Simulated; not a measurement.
# F3Pb2, r2SCAN: a self-consistent calculation at fixed positions

Program: an electronic-structure code (development build), plane waves with its own PAW datasets. The cell is a crystal's, with a point defect. It was generated, and needn't be a real material.

## Input

Lengths are in Å, energies in eV and positions fractional. Keys for the starting density, mixing and convergence are left out.

```yaml
crystal:
  lattice:
    - [-2.873827, 0.036032, 2.816908]
    - [2.910335, -0.063436, 2.853416]
    - [-0.099468, 6.076497, -0.027404]
  atoms:
    - { symbol: F, position: [0.948423, 0.497171, 0.222924] }
    - { symbol: F, position: [0.011687, 0.538504, 0.730664] }
    - { symbol: F, position: [0.470043, 0.991747, 0.239869] }
    - { symbol: Pb, position: [0.968591, 0.045435, 0.02349] }
    - { symbol: Pb, position: [0.473637, 0.452653, 0.494351] }
kpoints:
  mp_grid: { grid: [5, 5, 3], shift: [0.5, 0.5, 0.0] }
magnetization:
  spin_polarized: false
scf:
  occupations: { method: fermi_dirac }
  lower_state_search: "off"
hamiltonian:
  pseudopotentials: { kind: paw }
  xc: r2scan
basis:
  ecutwfc: 500
```

## Result

- Free energy: -26272.0315 eV per cell, -5254.4063 eV per atom (its zero depends on the PAW datasets)
- Energy extrapolated to zero smearing: -26272.0013 eV per cell
- Valence electrons: 49
- k-points at the start of the run: 38
- Spin: not polarised

Electrons near each atom are the smooth valence density's integral over a sphere (radii in Å: F 0.96, Pb 1.40). The spheres may overlap, only waves up to 11 Å⁻¹ are summed, and the values aren't ionic charges.

| Atom | Electrons |
|---|---|
| F 1 | 6.75 |
| F 2 | 6.70 |
| F 3 | 6.72 |
| Pb 4 | 11.85 |
| Pb 5 | 11.81 |

Long-wave Fourier components of the smooth valence density, as its integral over the cell times exp(-iG·r), in electrons:

| h k l | d, Å | Re | Im |
|---|---|---|---|
| 0 0 1 | 6.074 | 0.60 | -8.58 |
| 0 1 0 | 4.074 | -5.90 | -3.71 |
| 1 0 0 | 4.023 | 5.81 | 0.65 |
| 0 1 -1 | 3.431 | 17.7 | 6.47 |
| 1 0 1 | 3.380 | 17.6 | 8.44 |
| 0 1 1 | 3.337 | 14.2 | -6.53 |
| 1 0 -1 | 3.328 | 14.7 | -1.92 |
| 0 0 2 | 3.037 | -1.32 | -5.53 |
| 1 -1 0 | 2.891 | -2.44 | -0.93 |
| 1 1 0 | 2.835 | -2.07 | 1.14 |
| 1 -1 1 | 2.645 | -2.20 | 7.42 |
| 1 1 -1 | 2.578 | 4.48 | -7.57 |
| 1 -1 -1 | 2.577 | -0.28 | -0.21 |
| 1 1 1 | 2.560 | -4.35 | -0.22 |

This state isn't known to be the ground state.
